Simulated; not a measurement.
# KAuF6, revPBE: a self-consistent calculation at fixed positions

Program: an electronic-structure code (development build), plane waves with its own PAW datasets. The cell is strained, with displaced atoms. It was generated, and needn't be a real material.

## Input

Lengths are in Å, energies in eV and positions fractional. Keys for the starting density, mixing and convergence are left out.

```yaml
crystal:
  lattice:
    - [3.607326, 2.180432, 2.432297]
    - [-3.552102, 2.165003, 2.361105]
    - [0.014249, -4.292876, 2.350057]
  atoms:
    - { symbol: K, position: [0.488306, 0.525183, 0.439924] }
    - { symbol: Au, position: [0.959474, 0.012813, 0.014782] }
    - { symbol: F, position: [0.277401, 0.267472, 0.980057] }
    - { symbol: F, position: [0.936268, 0.308326, 0.292398] }
    - { symbol: F, position: [0.248714, 0.9562, 0.275875] }
    - { symbol: F, position: [0.051256, 0.695947, 0.751417] }
    - { symbol: F, position: [0.715655, 0.727626, 0.064265] }
    - { symbol: F, position: [0.726084, 0.093437, 0.752395] }
kpoints:
  mp_grid: { grid: [4, 4, 4], shift: [0.5, 0.0, 0.0] }
magnetization:
  spin_polarized: false
scf:
  occupations: { method: fermi_dirac, width: 0.0662 }
  lower_state_search: "off"
hamiltonian:
  pseudopotentials: { kind: paw }
  xc: revpbe
basis:
  ecutwfc: 420
```

## Result

- Free energy: -19552.4486 eV per cell, -2444.0561 eV per atom (its zero depends on the PAW datasets)
- Energy extrapolated to zero smearing: -19552.4486 eV per cell
- Valence electrons: 70
- k-points at the start of the run: 32
- Spin: not polarised

Electrons near each atom are the smooth valence density's integral over a sphere (radii in Å: K 1.40, Au 1.40, F 0.96). The spheres may overlap, only waves up to 11 Å⁻¹ are summed, and the values aren't ionic charges.

| Atom | Electrons |
|---|---|
| K 1 | 7.88 |
| Au 2 | 19.81 |
| F 3 | 6.72 |
| F 4 | 6.77 |
| F 5 | 6.80 |
| F 6 | 6.67 |
| F 7 | 6.80 |
| F 8 | 6.91 |

Long-wave Fourier components of the smooth valence density, as the integral over the cell of the density times exp(-iG·r), in electrons:

| h k l | d, Å | Re | Im |
|---|---|---|---|
| 1 0 0 | 4.771 | 16.2 | 3.50 |
| 0 0 1 | 4.759 | 18.2 | -5.29 |
| 0 1 0 | 4.681 | 13.5 | -1.86 |
| 1 0 -1 | 3.699 | 19.1 | 2.81 |
| 0 1 -1 | 3.686 | 19.5 | -1.74 |
| 1 -1 0 | 3.579 | 16.3 | 3.87 |
| 1 1 0 | 3.145 | 10.3 | 0.86 |
| 1 0 1 | 3.114 | 8.54 | 3.91 |
| 0 1 1 | 3.071 | 12.0 | -0.53 |
| 1 1 -1 | 2.961 | 17.7 | 5.49 |
| 1 -1 1 | 2.874 | 16.8 | -3.59 |
| 1 -1 -1 | 2.847 | 17.1 | 8.41 |
| 2 0 0 | 2.385 | 0.78 | 3.72 |
| 1 1 1 | 2.381 | -22.2 | 3.11 |

This state isn't known to be the ground state.
